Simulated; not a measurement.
# BaNbN3, B3LYP: a self-consistent calculation at fixed positions

Program: an electronic-structure code (development build), plane waves with its own PAW datasets. The cell is a known structure type with other elements put in, then strained and with its atoms displaced. It was generated, and needn't be a real material.

## Input

Lengths are in Å, energies in eV and positions fractional. Keys for the starting density, mixing and convergence are left out.

```yaml
crystal:
  lattice:
    - [4.061532, -0.028554, 2.3e-05]
    - [-0.028554, 4.063181, -0.04844]
    - [2.3e-05, -0.04844, 4.150469]
  atoms:
    - { symbol: Ba, position: [0.498986, 0.496099, 0.509996] }
    - { symbol: Nb, position: [0.010205, 0.984324, 0.982059] }
    - { symbol: "N", position: [0.994744, 0.989503, 0.478304] }
    - { symbol: "N", position: [0.494019, 0.999145, 0.02116] }
    - { symbol: "N", position: [0.989412, 0.493277, 0.029494] }
kpoints:
  mp_grid: { grid: [3, 3, 3], shift: [0, 0, 0] }
magnetization:
  spin_polarized: false
scf:
  occupations: { method: fermi_dirac }
hamiltonian:
  pseudopotentials: { kind: paw }
  xc: b3lyp
basis:
  ecutwfc: 420
```

## Result

The hybrid ran on the mesh above. Its free energy and density were then corrected to a 5×5×4 mesh, by adding the change that a BLYP run showed between the two meshes.

- Free energy: -11686.8537 eV per cell, -2337.3707 eV per atom (its zero depends on the PAW datasets)
- Valence electrons: 38
- k-points at the start of the run: 14
- Spin: not polarised

Electrons near each atom are the smooth valence density's integral over a sphere (radii in Å: Ba 1.40, Nb 1.40, N 1.02). The spheres may overlap, only waves up to 11 Å⁻¹ are summed, and the values aren't ionic charges.

| Atom | Electrons |
|---|---|
| Ba 1 | 7.48 |
| Nb 2 | 12.01 |
| N 3 | 4.85 |
| N 4 | 4.88 |
| N 5 | 4.87 |

Long-wave Fourier components of the smooth valence density, as its integral over the cell times exp(-iG·r), in electrons:

| h k l | d, Å | Re | Im |
|---|---|---|---|
| 0 0 1 | 4.150 | 7.39 | -0.56 |
| 0 1 0 | 4.062 | 7.45 | 0.85 |
| 1 0 0 | 4.061 | 7.48 | -0.35 |
| 0 1 -1 | 2.938 | 6.54 | 0.16 |
| 1 0 -1 | 2.903 | 6.16 | -0.30 |
| 1 0 1 | 2.902 | 6.36 | -0.53 |
| 1 -1 0 | 2.892 | 6.21 | -1.42 |
| 0 1 1 | 2.869 | 6.10 | 0.60 |
| 1 1 0 | 2.852 | 6.14 | 0.13 |
| 1 -1 1 | 2.392 | -5.18 | 0.32 |
| 1 1 -1 | 2.369 | -5.01 | -1.73 |
| 1 -1 -1 | 2.355 | -5.10 | -1.98 |
| 1 1 1 | 2.332 | -4.89 | 0.58 |
| 0 0 2 | 2.075 | 11.4 | -0.10 |

This state isn't known to be the ground state.
